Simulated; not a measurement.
# Ba2F2Zn2Sb2, CAM-B3LYP: a self-consistent calculation at fixed positions

Program: an electronic-structure code (development build), plane waves with its own PAW datasets. The cell is strained, with displaced atoms. It was generated, and needn't be a real material.

## Input

Lengths are in Å, energies in eV and positions fractional. Keys for the starting density, mixing and convergence are left out.

```yaml
crystal:
  lattice:
    - [4.242256, -0.113121, -0.075606]
    - [-0.113121, 4.654747, 0.021804]
    - [-0.166581, 0.04804, 9.592431]
  atoms:
    - { symbol: Ba, position: [0.758362, 0.77011, 0.353013] }
    - { symbol: Ba, position: [0.225702, 0.241215, 0.662508] }
    - { symbol: F, position: [0.235985, 0.764293, 0.5035] }
    - { symbol: F, position: [0.753563, 0.259157, 0.499891] }
    - { symbol: Zn, position: [0.273682, 0.758187, 0.010589] }
    - { symbol: Zn, position: [0.755285, 0.205722, 0.007278] }
    - { symbol: Sb, position: [0.263985, 0.209903, 0.157165] }
    - { symbol: Sb, position: [0.709916, 0.719846, 0.835971] }
kpoints:
  mp_grid: { grid: [3, 3, 1], shift: [0, 0, 0] }
magnetization:
  spin_polarized: false
scf:
  occupations: { method: methfessel_paxton, width: 0.0596 }
hamiltonian:
  pseudopotentials: { kind: paw }
  xc: cam_b3lyp
basis:
  ecutwfc: 420
```

## Result

The hybrid ran on the mesh above. Its free energy and density were then corrected to a 4×4×2 mesh, by adding the change that a BLYP run showed between the two meshes.

- Free energy: -33247.9417 eV per cell, -4155.9927 eV per atom (its zero depends on the PAW datasets)
- Valence electrons: 88
- k-points at the start of the run: 5
- Spin: not polarised

Electrons near each atom are the smooth valence density's integral over a sphere (radii in Å: Ba 1.40, F 0.96, Zn 1.40, Sb 1.40). The spheres may overlap, only waves up to 11 Å⁻¹ are summed, and the values aren't ionic charges.

| Atom | Electrons |
|---|---|
| Ba 1 | 7.34 |
| Ba 2 | 7.34 |
| F 3 | 6.74 |
| F 4 | 6.74 |
| Zn 5 | 11.28 |
| Zn 6 | 11.29 |
| Sb 7 | 13.43 |
| Sb 8 | 13.33 |

Long-wave Fourier components of the smooth valence density, as its integral over the cell times exp(-iG·r), in electrons:

| h k l | d, Å | Re | Im |
|---|---|---|---|
| 0 0 1 | 9.588 | 14.4 | -0.30 |
| 0 0 2 | 4.794 | 18.3 | -2.53 |
| 0 1 0 | 4.650 | 5.35 | 0.48 |
| 1 0 0 | 4.236 | -3.18 | -0.12 |
| 0 1 1 | 4.198 | -6.82 | -5.02 |
| 0 1 -1 | 4.170 | 12.5 | 4.27 |
| 1 0 -1 | 3.926 | 5.61 | 0.11 |
| 1 0 1 | 3.826 | -14.0 | -1.84 |
| 0 1 2 | 3.352 | -21.4 | -3.67 |
| 0 1 -2 | 3.324 | 26.6 | 4.08 |
| 1 0 -2 | 3.231 | 25.4 | 1.78 |
| 1 -1 0 | 3.214 | -2.41 | 0.41 |
| 0 0 3 | 3.196 | -5.52 | -4.86 |
| 1 0 2 | 3.121 | -22.9 | -1.24 |

This state isn't known to be the ground state.
